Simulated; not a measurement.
# KTbS2, r2SCAN: a self-consistent calculation at fixed positions

Program: an electronic-structure code (development build), plane waves with its own PAW datasets. The cell is strained, with displaced atoms. It was generated, and needn't be a real material.

## Input

Lengths are in Å, energies in eV and positions fractional. Keys for the starting density, mixing and convergence are left out.

```yaml
crystal:
  lattice:
    - [4.131389, -0.035028, -0.00925]
    - [-2.09603, 3.612651, -0.021895]
    - [-2.092459, 1.160766, 7.551161]
  atoms:
    - { symbol: K, position: [0.018352, 0.946718, 0.990846] }
    - { symbol: Tb, position: [0.48105, 0.550471, 0.502764] }
    - { symbol: S, position: [0.240612, 0.719492, 0.720012] }
    - { symbol: S, position: [0.772169, 0.257513, 0.253564] }
kpoints:
  mp_grid: { grid: [5, 5, 3], shift: [0.0, 0.5, 0.0] }
magnetization:
  spin_polarized: false
scf:
  occupations: { method: gaussian, width: 0.0353 }
  lower_state_search: standard
hamiltonian:
  pseudopotentials: { kind: paw }
  xc: r2scan
basis:
  ecutwfc: 500
```

## Result

- Free energy: -13312.9291 eV per cell, -3328.2323 eV per atom (its zero depends on the PAW datasets)
- Energy extrapolated to zero smearing: -13312.9291 eV per cell
- Valence electrons: 40
- k-points at the start of the run: 38
- Spin: not polarised

Electrons near each atom are the smooth valence density's integral over a sphere (radii in Å: K 1.40, Tb 1.40, S 1.32). The spheres may overlap, only waves up to 11 Å⁻¹ are summed, and the values aren't ionic charges.

| Atom | Electrons |
|---|---|
| K 1 | 7.87 |
| Tb 2 | 16.60 |
| S 3 | 5.36 |
| S 4 | 5.27 |

Long-wave Fourier components of the smooth valence density, as its integral over the cell times exp(-iG·r), in electrons:

| h k l | d, Å | Re | Im |
|---|---|---|---|
| 0 0 1 | 7.555 | -10.2 | 0.62 |
| 0 0 2 | 3.777 | 12.1 | -0.98 |
| 1 -1 -1 | 3.562 | -5.61 | -8.66 |
| 0 1 0 | 3.558 | -7.62 | 5.90 |
| 1 0 0 | 3.507 | -6.30 | -2.23 |
| 1 -1 0 | 3.442 | 9.97 | 3.66 |
| 0 1 1 | 3.412 | 10.8 | -3.01 |
| 1 0 -1 | 3.404 | 11.5 | 1.57 |
| 0 1 -1 | 3.056 | 21.7 | -2.10 |
| 1 -1 -2 | 3.039 | 19.8 | 1.03 |
| 1 0 1 | 2.997 | 21.7 | 1.09 |
| 1 -1 1 | 2.828 | -5.18 | -6.39 |
| 1 0 -2 | 2.813 | -5.63 | -2.90 |
| 0 1 2 | 2.796 | -4.46 | 6.23 |

This state isn't known to be the ground state.
